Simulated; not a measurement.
# CrO2H2Cl2, PBE: a self-consistent calculation at fixed positions

Program: an electronic-structure code (development build), plane waves with its own PAW datasets. The system is an isolated atom, molecule or cluster in a periodic box.

## Input

Lengths are in Å, energies in eV and positions fractional. Keys for the starting density, mixing and convergence are left out.

```yaml
crystal:
  lattice:
    - [13.901219, 0.0, 0.0]
    - [0.0, 13.901219, 0.0]
    - [0.0, 0.0, 13.901219]
  atoms:
    - { symbol: Cr, position: [0.5, 0.5, 0.5], spin: 3 }
    - { symbol: O, position: [0.651906434, 0.5, 0.5] }
    - { symbol: H, position: [0.681400251, 0.5, 0.563303803] }
    - { symbol: O, position: [0.5, 0.651906434, 0.5] }
    - { symbol: H, position: [0.5, 0.681400251, 0.563303803] }
    - { symbol: Cl, position: [0.34035445, 0.5, 0.5] }
    - { symbol: Cl, position: [0.5, 0.34035445, 0.5] }
kpoints:
  mp_grid: { grid: [1, 1, 1], shift: [0.0, 0.0, 0.0] }
magnetization:
  spin_polarized: true
scf:
  occupations: { method: fermi_dirac }
hamiltonian:
  pseudopotentials: { kind: paw }
  xc: pbe
basis:
  ecutwfc: 420
```

## Result

- Free energy: -6702.4018 eV per cell, -957.4860 eV per atom (its zero depends on the PAW datasets)
- Energy extrapolated to zero smearing: -6702.3005 eV per cell
- Valence electrons: 42
- k-points at the start of the run: 1
- Spin: collinear
- Total spin moment of the cell: about 2.0 μB

Electrons near each atom are the smooth valence density's integral over a sphere (radii in Å: Cr 1.40, O 0.95, H 0.66, Cl 1.28). The spheres may overlap, only waves up to 11 Å⁻¹ are summed, and the values aren't ionic charges. The spin moments are the program's own, from other spheres that don't overlap.

| Atom | Electrons | Spin moment, μB |
|---|---|---|
| Cr 1 | 13.16 | 2.40 |
| O 2 | 5.67 | -0.12 |
| H 3 | 1.04 | 0.00 |
| O 4 | 5.67 | -0.12 |
| H 5 | 1.04 | 0.00 |
| Cl 6 | 6.16 | -0.09 |
| Cl 7 | 6.16 | -0.09 |

Long-wave Fourier components of the smooth valence density, as its integral over the cell times exp(-iG·r), in electrons:

| h k l | d, Å | Re | Im |
|---|---|---|---|
| 0 0 1 | 13.901 | -40.9 | 0.55 |
| 0 1 0 | 13.901 | -34.7 | -0.06 |
| 1 0 0 | 13.901 | -34.7 | -0.06 |
| 0 1 1 | 9.830 | 33.6 | -0.40 |
| 0 1 -1 | 9.830 | 34.0 | 0.41 |
| 1 0 1 | 9.830 | 33.6 | -0.40 |
| 1 0 -1 | 9.830 | 34.0 | 0.41 |
| 1 1 0 | 9.830 | 27.8 | -0.06 |
| 1 -1 0 | 9.830 | 27.8 | 0.00 |
| 1 1 1 | 8.026 | -26.7 | 0.43 |
| 1 1 -1 | 8.026 | -27.5 | -0.09 |
| 1 -1 1 | 8.026 | -27.1 | 0.26 |
| 1 -1 -1 | 8.026 | -27.1 | -0.26 |
| 0 0 2 | 6.951 | 37.8 | -0.97 |

This state isn't known to be the ground state.
